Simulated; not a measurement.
# Ce6C3B2Br3, PBE: a self-consistent calculation at fixed positions

Program: an electronic-structure code (development build), plane waves with its own PAW datasets. The cell is disordered. It was generated, and needn't be a real material.

## Input

Lengths are in Å, energies in eV and positions fractional. Keys for the starting density, mixing and convergence are left out.

```yaml
crystal:
  lattice:
    - [7.740068, 1.067141, 0.372072]
    - [-0.539755, 6.627828, -0.670028]
    - [-0.263225, 0.987853, 6.17955]
  atoms:
    - { symbol: Ce, position: [0.697822, 0.597907, 0.476023] }
    - { symbol: Ce, position: [0.100107, 0.107966, 0.136623] }
    - { symbol: Ce, position: [0.509541, 0.900485, 0.06547] }
    - { symbol: Ce, position: [0.140695, 0.646204, 0.474991] }
    - { symbol: C, position: [0.294972, 0.896201, 0.728436] }
    - { symbol: B, position: [0.852139, 0.827128, 0.144133] }
    - { symbol: B, position: [0.039563, 0.895748, 0.790167] }
    - { symbol: Br, position: [0.935555, 0.38531, 0.804014] }
    - { symbol: Br, position: [0.748246, 0.195083, 0.282275] }
    - { symbol: Br, position: [0.18624, 0.642921, 0.001518] }
    - { symbol: Ce, position: [0.408124, 0.214588, 0.488132] }
    - { symbol: Ce, position: [0.519723, 0.407117, 0.960236] }
    - { symbol: C, position: [0.780691, 0.657316, 0.885598] }
    - { symbol: C, position: [0.945013, 0.475173, 0.191343] }
kpoints:
  mp_grid: { grid: [3, 3, 3], shift: [0.0, 0.5, 0.5] }
magnetization:
  spin_polarized: false
scf:
  occupations: { method: fermi_dirac }
  lower_state_search: "off"
hamiltonian:
  pseudopotentials: { kind: paw }
  xc: pbe
basis:
  ecutwfc: 420
```

## Result

- Free energy: -48857.0388 eV per cell, -3489.7885 eV per atom (its zero depends on the PAW datasets)
- Energy extrapolated to zero smearing: -48856.3855 eV per cell
- Valence electrons: 111
- k-points at the start of the run: 14
- Spin: not polarised

Electrons near each atom are the smooth valence density's integral over a sphere (radii in Å: Ce 1.40, C 1.06, B 1.15, Br 1.40). The spheres may overlap, only waves up to 11 Å⁻¹ are summed, and the values aren't ionic charges.

| Atom | Electrons |
|---|---|
| Ce 1 | 9.37 |
| Ce 2 | 9.39 |
| Ce 3 | 9.41 |
| Ce 4 | 9.35 |
| C 5 | 3.36 |
| B 6 | 2.35 |
| B 7 | 2.33 |
| Br 8 | 6.17 |
| Br 9 | 6.21 |
| Br 10 | 6.18 |
| Ce 11 | 9.41 |
| Ce 12 | 9.42 |
| C 13 | 3.35 |
| C 14 | 3.34 |

Long-wave Fourier components of the smooth valence density, as its integral over the cell times exp(-iG·r), in electrons:

| h k l | d, Å | Re | Im |
|---|---|---|---|
| 1 0 0 | 7.810 | -2.17 | -2.25 |
| 0 1 0 | 6.663 | -9.69 | 1.85 |
| 0 0 1 | 6.250 | 7.95 | -9.34 |
| 1 1 0 | 5.196 | -2.47 | -4.31 |
| 1 -1 0 | 4.950 | -4.76 | -15.0 |
| 1 0 1 | 4.938 | 3.04 | -0.95 |
| 1 0 -1 | 4.824 | -3.29 | 2.25 |
| 0 1 1 | 4.700 | 1.43 | -6.26 |
| 0 1 -1 | 4.429 | 11.1 | 6.91 |
| 1 1 1 | 4.124 | 5.66 | -5.81 |
| 1 -1 -1 | 3.937 | -4.29 | 9.57 |
| 2 0 0 | 3.905 | 5.40 | -7.31 |
| 1 1 -1 | 3.879 | 2.80 | -8.39 |
| 1 -1 1 | 3.827 | 7.11 | 9.06 |

This state isn't known to be the ground state.
